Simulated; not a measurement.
# Sr4Cu2O6, r2SCAN +U: a self-consistent calculation at fixed positions

Program: an electronic-structure code (development build), plane waves with its own PAW datasets. The cell matches entry 2002247 of the Crystallography Open Database, at 1.027 times its volume per atom.

## Input

Lengths are in Å, energies in eV and positions fractional. Keys for the starting density, mixing and convergence are left out.

```yaml
crystal:
  lattice:
    - [0.0, 3.94703984, 0.0]
    - [6.4008233, -1.97351992, 1.7581076]
    - [-12.8016466, 0.0, 3.5162152]
  atoms:
    - { symbol: Sr, position: [0.1762, 0.3524, 0.3238] }
    - { symbol: Sr, position: [0.6762, 0.3524, 0.8238] }
    - { symbol: Sr, position: [0.3238, 0.6476, 0.1762] }
    - { symbol: Sr, position: [0.8238, 0.6476, 0.6762] }
    - { symbol: Cu, position: [0.0, 0.0, 0.5], spin: 1.0 }
    - { symbol: Cu, position: [0.5, 0.0, 0.0], spin: 1.0 }
    - { symbol: O, position: [0.077, 0.154, 0.423] }
    - { symbol: O, position: [0.577, 0.154, 0.923] }
    - { symbol: O, position: [0.423, 0.846, 0.077] }
    - { symbol: O, position: [0.923, 0.846, 0.577] }
    - { symbol: O, position: [0.0, 0.0, 0.0] }
    - { symbol: O, position: [0.5, 0.0, 0.5] }
kpoints:
  mp_grid: { grid: [5, 5, 3], shift: [0.0, 0.0, 0.5] }
magnetization:
  spin_polarized: true
scf:
  occupations: { method: fermi_dirac }
  lower_state_search: full
hamiltonian:
  pseudopotentials: { kind: paw }
  xc: r2scan
  hubbard:
    projectors: all-electron-ortho-atomic
    sites: [{ species: Cu, l: d, u_eff: 5.39 }]
basis:
  ecutwfc: 500
```

## Result

- Free energy: -30904.3708 eV per cell, -2575.3642 eV per atom (its zero depends on the PAW datasets)
- Energy extrapolated to zero smearing: -30904.3656 eV per cell
- Valence electrons: 114
- k-points at the start of the run: 38 (the crystal's symmetry wasn't imposed)
- Spin: collinear
- Total spin moment of the cell: about 0.0 μB

Electrons near each atom are the smooth valence density's integral over a sphere (radii in Å: Sr 1.40, Cu 1.40, O 0.95). The spheres may overlap, only waves up to 11 Å⁻¹ are summed, and the values aren't ionic charges. The spin moments are the program's own, from other spheres that don't overlap.

| Atom | Electrons | Spin moment, μB |
|---|---|---|
| Sr 1 | 8.11 | 0.00 |
| Sr 2 | 8.11 | 0.00 |
| Sr 3 | 8.11 | 0.00 |
| Sr 4 | 8.11 | 0.00 |
| Cu 5 | 18.96 | -0.66 |
| Cu 6 | 18.96 | 0.66 |
| O 7 | 5.67 | -0.09 |
| O 8 | 5.67 | 0.09 |
| O 9 | 5.67 | 0.09 |
| O 10 | 5.67 | -0.09 |
| O 11 | 5.72 | 0.14 |
| O 12 | 5.72 | -0.14 |

Long-wave Fourier components of the smooth valence density, as its integral over the cell times exp(-iG·r), in electrons:

| h k l | d, Å | Re | Im |
|---|---|---|---|
| 0 1 -2 | 6.401 | 29.5 | 0.00 |
| 1 0 -1 | 3.772 | -18.7 | 0.00 |
| 1 -1 1 | 3.772 | -18.7 | 0.00 |
| 0 0 2 | 3.391 | 38.6 | 0.00 |
| 0 1 0 | 3.391 | 38.6 | 0.00 |
| 0 2 -4 | 3.200 | 7.69 | 0.00 |
| 1 1 -3 | 2.898 | -18.7 | 0.00 |
| 1 -2 3 | 2.898 | -18.7 | 0.00 |
| 0 1 -4 | 2.714 | 34.9 | 0.00 |
| 0 2 -2 | 2.714 | 34.9 | 0.00 |
| 1 0 1 | 2.626 | -51.1 | 0.00 |
| 1 -1 -1 | 2.626 | -51.1 | 0.00 |
| 1 1 -1 | 2.429 | -8.81 | 0.00 |
| 1 -1 3 | 2.429 | -8.81 | 0.00 |

This state isn't known to be the ground state.
